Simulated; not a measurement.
# Al2Sb2Sr, PBE: a self-consistent calculation at fixed positions

Program: an electronic-structure code (development build), plane waves with its own PAW datasets. The cell is a known structure type with other elements put in, then strained and with its atoms displaced. It was generated, and needn't be a real material.

## Input

Lengths are in Å, energies in eV and positions fractional. Keys for the starting density, mixing and convergence are left out.

```yaml
crystal:
  lattice:
    - [4.731144, 0.061686, -0.111968]
    - [-2.31215, 3.996292, 0.058146]
    - [-0.186533, 0.004159, 7.722207]
  atoms:
    - { symbol: Al, position: [0.340667, 0.68528, 0.609938] }
    - { symbol: Al, position: [0.67463, 0.351491, 0.38341] }
    - { symbol: Sb, position: [0.328358, 0.65261, 0.267127] }
    - { symbol: Sb, position: [0.691771, 0.350209, 0.739096] }
    - { symbol: Sr, position: [0.99066, 0.988181, 0.998368] }
kpoints:
  mp_grid: { grid: [5, 5, 3], shift: [0.0, 0.5, 0.0] }
magnetization:
  spin_polarized: false
scf:
  occupations: { method: fermi_dirac }
  lower_state_search: "off"
hamiltonian:
  pseudopotentials: { kind: paw }
  xc: pbe
basis:
  ecutwfc: 420
```

## Result

- Free energy: -17589.3656 eV per cell, -3517.8731 eV per atom (its zero depends on the PAW datasets)
- Energy extrapolated to zero smearing: -17589.3262 eV per cell
- Valence electrons: 46
- k-points at the start of the run: 38
- Spin: not polarised

Electrons near each atom are the smooth valence density's integral over a sphere (radii in Å: Al 1.40, Sb 1.40, Sr 1.40). The spheres may overlap, only waves up to 11 Å⁻¹ are summed, and the values aren't ionic charges.

| Atom | Electrons |
|---|---|
| Al 1 | 1.93 |
| Al 2 | 1.93 |
| Sb 3 | 13.23 |
| Sb 4 | 13.21 |
| Sr 5 | 8.02 |

Long-wave Fourier components of the smooth valence density, as its integral over the cell times exp(-iG·r), in electrons:

| h k l | d, Å | Re | Im |
|---|---|---|---|
| 0 0 1 | 7.716 | 2.58 | 0.06 |
| 1 0 0 | 4.123 | -4.17 | 1.02 |
| 1 -1 0 | 4.030 | -5.92 | 0.42 |
| 0 1 0 | 4.026 | -7.74 | 0.69 |
| 0 0 2 | 3.858 | -14.8 | 0.96 |
| 1 0 -1 | 3.700 | 24.9 | -0.55 |
| 1 -1 -1 | 3.635 | -9.54 | 0.52 |
| 1 0 1 | 3.577 | -10.5 | 1.81 |
| 0 1 1 | 3.572 | 22.6 | 0.01 |
| 0 1 -1 | 3.566 | -8.31 | -0.02 |
| 1 -1 1 | 3.512 | 23.2 | -1.40 |
| 1 0 -2 | 2.876 | 9.27 | 0.01 |
| 1 -1 -2 | 2.847 | 14.6 | -0.35 |
| 0 1 2 | 2.788 | 11.8 | -0.01 |

This state isn't known to be the ground state.
